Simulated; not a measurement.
# Ru2Al2, PBE: a self-consistent calculation at fixed positions

Program: an electronic-structure code (development build), plane waves with its own PAW datasets. The cell is strained, with displaced atoms. It was generated, and needn't be a real material.

## Input

Lengths are in Å, energies in eV and positions fractional. Keys for the starting density, mixing and convergence are left out.

```yaml
crystal:
  lattice:
    - [5.732677, -0.056513, 0.119204]
    - [-0.028256, 3.012245, -0.065995]
    - [0.059602, -0.065995, 3.127312]
  atoms:
    - { symbol: Ru, position: [0.227059, 0.529799, 0.494399] }
    - { symbol: Ru, position: [0.750395, 0.446742, 0.463945] }
    - { symbol: Al, position: [0.977845, 0.084449, 0.966036] }
    - { symbol: Al, position: [0.548023, 0.104711, 0.048655] }
kpoints:
  mp_grid: { grid: [3, 6, 6], shift: [0.5, 0.5, 0.5] }
magnetization:
  spin_polarized: false
scf:
  occupations: { method: fermi_dirac }
  lower_state_search: "off"
hamiltonian:
  pseudopotentials: { kind: paw }
  xc: pbe
basis:
  ecutwfc: 420
```

## Result

- Free energy: -12832.0933 eV per cell, -3208.0233 eV per atom (its zero depends on the PAW datasets)
- Energy extrapolated to zero smearing: -12832.0493 eV per cell
- Valence electrons: 38
- k-points at the start of the run: 54
- Spin: not polarised

Electrons near each atom are the smooth valence density's integral over a sphere (radii in Å: Ru 1.40, Al 1.40). The spheres may overlap, only waves up to 11 Å⁻¹ are summed, and the values aren't ionic charges.

| Atom | Electrons |
|---|---|
| Ru 1 | 15.23 |
| Ru 2 | 15.83 |
| Al 3 | 3.02 |
| Al 4 | 3.26 |

Long-wave Fourier components of the smooth valence density, as its integral over the cell times exp(-iG·r), in electrons:

| h k l | d, Å | Re | Im |
|---|---|---|---|
| 1 0 0 | 5.729 | 2.10 | 1.03 |
| 0 0 1 | 3.123 | -18.6 | -2.74 |
| 0 1 0 | 3.010 | -17.9 | -2.20 |
| 2 0 0 | 2.864 | -17.4 | -2.78 |
| 1 0 1 | 2.788 | 0.53 | 0.45 |
| 1 0 -1 | 2.698 | -2.97 | 0.08 |
| 1 -1 0 | 2.684 | -5.82 | 0.08 |
| 1 1 0 | 2.645 | 3.36 | 0.56 |
| 0 1 -1 | 2.215 | 13.3 | -0.76 |
| 2 0 1 | 2.154 | 12.3 | 3.53 |
| 0 1 1 | 2.123 | 11.4 | 2.48 |
| 1 -1 1 | 2.095 | 2.94 | 0.36 |
| 2 -1 0 | 2.094 | 11.2 | 0.68 |
| 2 0 -1 | 2.071 | 11.5 | 0.13 |

This state isn't known to be the ground state.
